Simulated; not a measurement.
# S4N4C4Ca2, PBE: a self-consistent calculation at fixed positions

Program: an electronic-structure code (development build), plane waves with its own PAW datasets. The cell is strained, with displaced atoms. It was generated, and needn't be a real material.

## Input

Lengths are in Å, energies in eV and positions fractional. Keys for the starting density, mixing and convergence are left out.

```yaml
crystal:
  lattice:
    - [4.792765, 3.137586, 0.03865]
    - [4.995712, -3.441407, -0.051127]
    - [0.12487, -0.113558, -8.011679]
  atoms:
    - { symbol: S, position: [0.72147, 0.860323, 0.317935] }
    - { symbol: S, position: [0.147785, 0.260035, 0.184258] }
    - { symbol: S, position: [0.250812, 0.143613, 0.687596] }
    - { symbol: S, position: [0.853797, 0.741588, 0.824365] }
    - { symbol: "N", position: [0.779173, 0.33757, 0.552425] }
    - { symbol: "N", position: [0.658374, 0.232403, 0.950987] }
    - { symbol: "N", position: [0.229473, 0.662682, 0.449343] }
    - { symbol: "N", position: [0.332244, 0.775105, 0.051195] }
    - { symbol: C, position: [0.973936, 0.261196, 0.604246] }
    - { symbol: C, position: [0.755313, 0.015426, 0.891956] }
    - { symbol: C, position: [0.013002, 0.740082, 0.395101] }
    - { symbol: C, position: [0.238437, 0.981747, 0.112432] }
    - { symbol: Ca, position: [0.599849, 0.403492, 0.250942] }
    - { symbol: Ca, position: [0.416055, 0.589568, 0.750328] }
kpoints:
  mp_grid: { grid: [4, 3, 3], shift: [0.5, 0.0, 0.0] }
magnetization:
  spin_polarized: false
scf:
  occupations: { method: fermi_dirac }
  lower_state_search: "off"
hamiltonian:
  pseudopotentials: { kind: paw }
  xc: pbe
basis:
  ecutwfc: 420
```

## Result

- Free energy: -9785.5798 eV per cell, -698.9700 eV per atom (its zero depends on the PAW datasets)
- Energy extrapolated to zero smearing: -9785.5798 eV per cell
- Valence electrons: 80
- k-points at the start of the run: 18
- Spin: not polarised

Electrons near each atom are the smooth valence density's integral over a sphere (radii in Å: S 1.32, N 1.02, C 1.06, Ca 1.40). The spheres may overlap, only waves up to 11 Å⁻¹ are summed, and the values aren't ionic charges.

| Atom | Electrons |
|---|---|
| S 1 | 5.61 |
| S 2 | 5.56 |
| S 3 | 5.72 |
| S 4 | 5.62 |
| N 5 | 5.51 |
| N 6 | 5.00 |
| N 7 | 5.21 |
| N 8 | 5.08 |
| C 9 | 5.16 |
| C 10 | 4.29 |
| C 11 | 4.62 |
| C 12 | 4.38 |
| Ca 13 | 8.30 |
| Ca 14 | 8.29 |

Long-wave Fourier components of the smooth valence density, as the integral over the cell of the density times exp(-iG·r), in electrons:

| h k l | d, Å | Re | Im |
|---|---|---|---|
| 0 0 1 | 8.009 | 0.09 | -0.14 |
| 0 1 0 | 5.613 | -5.19 | -0.38 |
| 1 0 0 | 5.303 | -4.83 | 0.62 |
| 1 1 0 | 4.887 | 15.2 | -1.03 |
| 0 1 1 | 4.668 | 7.40 | -0.16 |
| 0 1 -1 | 4.529 | 8.41 | 0.47 |
| 1 0 -1 | 4.449 | -7.70 | -0.35 |
| 1 0 1 | 4.394 | -6.92 | -0.01 |
| 1 1 1 | 4.201 | 0.52 | 0.87 |
| 1 1 -1 | 4.143 | 0.19 | 0.24 |
| 0 0 2 | 4.005 | -7.75 | 0.31 |
| 0 1 2 | 3.311 | -5.69 | 0.54 |
| 1 -1 0 | 3.284 | -0.73 | -0.12 |
| 1 0 -2 | 3.217 | 18.0 | 0.57 |

This state isn't known to be the ground state.
